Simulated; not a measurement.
# Cs2O2Ti, a composed functional: a self-consistent calculation at fixed positions

Program: an electronic-structure code (development build), plane waves with its own PAW datasets. The cell is a known structure type with other elements put in, at an estimated volume. It was generated, and needn't be a real material.

## Input

Lengths are in Å, energies in eV and positions fractional. Keys for the starting density, mixing and convergence are left out.

```yaml
crystal:
  lattice:
    - [0.0, 4.36124364, 0.0]
    - [4.36124364, 0.0, 0.0]
    - [2.18062182, 2.18062182, -6.88105043]
  atoms:
    - { symbol: Cs, position: [0.3451, 0.3451, 0.3098] }
    - { symbol: Cs, position: [0.6549, 0.6549, 0.6902] }
    - { symbol: O, position: [0.1273, 0.1273, 0.7454] }
    - { symbol: O, position: [0.8727, 0.8727, 0.2546] }
    - { symbol: Ti, position: [0.0, 0.0, 0.0], spin: 1.0 }
kpoints:
  mp_grid: { grid: [4, 4, 3], shift: [0, 0, 0] }
magnetization:
  spin_polarized: true
scf:
  occupations: { method: fermi_dirac, width: 0.0156 }
hamiltonian:
  pseudopotentials: { kind: paw }
  xc: { exchange: pbe, correlation: pbe, exx: { coeff: 0.303 } }
basis:
  ecutwfc: 420
```

## Result

- Free energy: -14986.9947 eV per cell, -2997.3989 eV per atom (its zero depends on the PAW datasets)
- Energy extrapolated to zero smearing: -14986.9947 eV per cell
- Valence electrons: 42
- k-points at the start of the run: 17
- Spin: collinear
- Total spin moment of the cell: about 1.9 μB

Electrons near each atom are the smooth valence density's integral over a sphere (radii in Å: Cs 1.40, O 0.95, Ti 1.40). The spheres may overlap, only waves up to 11 Å⁻¹ are summed, and the values aren't ionic charges. The spin moments are the program's own, from other spheres that don't overlap.

| Atom | Electrons | Spin moment, μB |
|---|---|---|
| Cs 1 | 6.71 | 0.04 |
| Cs 2 | 6.71 | 0.04 |
| O 3 | 5.73 | -0.06 |
| O 4 | 5.73 | -0.06 |
| Ti 5 | 11.93 | 0.66 |

Long-wave Fourier components of the smooth valence density, as its integral over the cell times exp(-iG·r), in electrons:

| h k l | d, Å | Re | Im |
|---|---|---|---|
| 0 0 1 | 6.881 | 5.03 | 0.00 |
| 0 1 0 | 4.157 | 10.9 | 0.00 |
| 0 1 1 | 4.157 | 10.9 | 0.00 |
| 1 0 0 | 4.157 | 10.9 | 0.00 |
| 1 0 1 | 4.157 | 10.9 | 0.00 |
| 0 0 2 | 3.441 | -7.82 | 0.00 |
| 0 1 2 | 3.161 | 6.92 | 0.00 |
| 0 1 -1 | 3.161 | 6.92 | 0.00 |
| 1 0 2 | 3.161 | 6.92 | 0.00 |
| 1 0 -1 | 3.161 | 6.92 | 0.00 |
| 1 1 1 | 3.084 | 23.2 | 0.00 |
| 1 -1 0 | 3.084 | 23.2 | 0.00 |
| 1 1 0 | 2.814 | 4.74 | 0.00 |
| 1 1 2 | 2.814 | 4.74 | 0.00 |

This state isn't known to be the ground state.
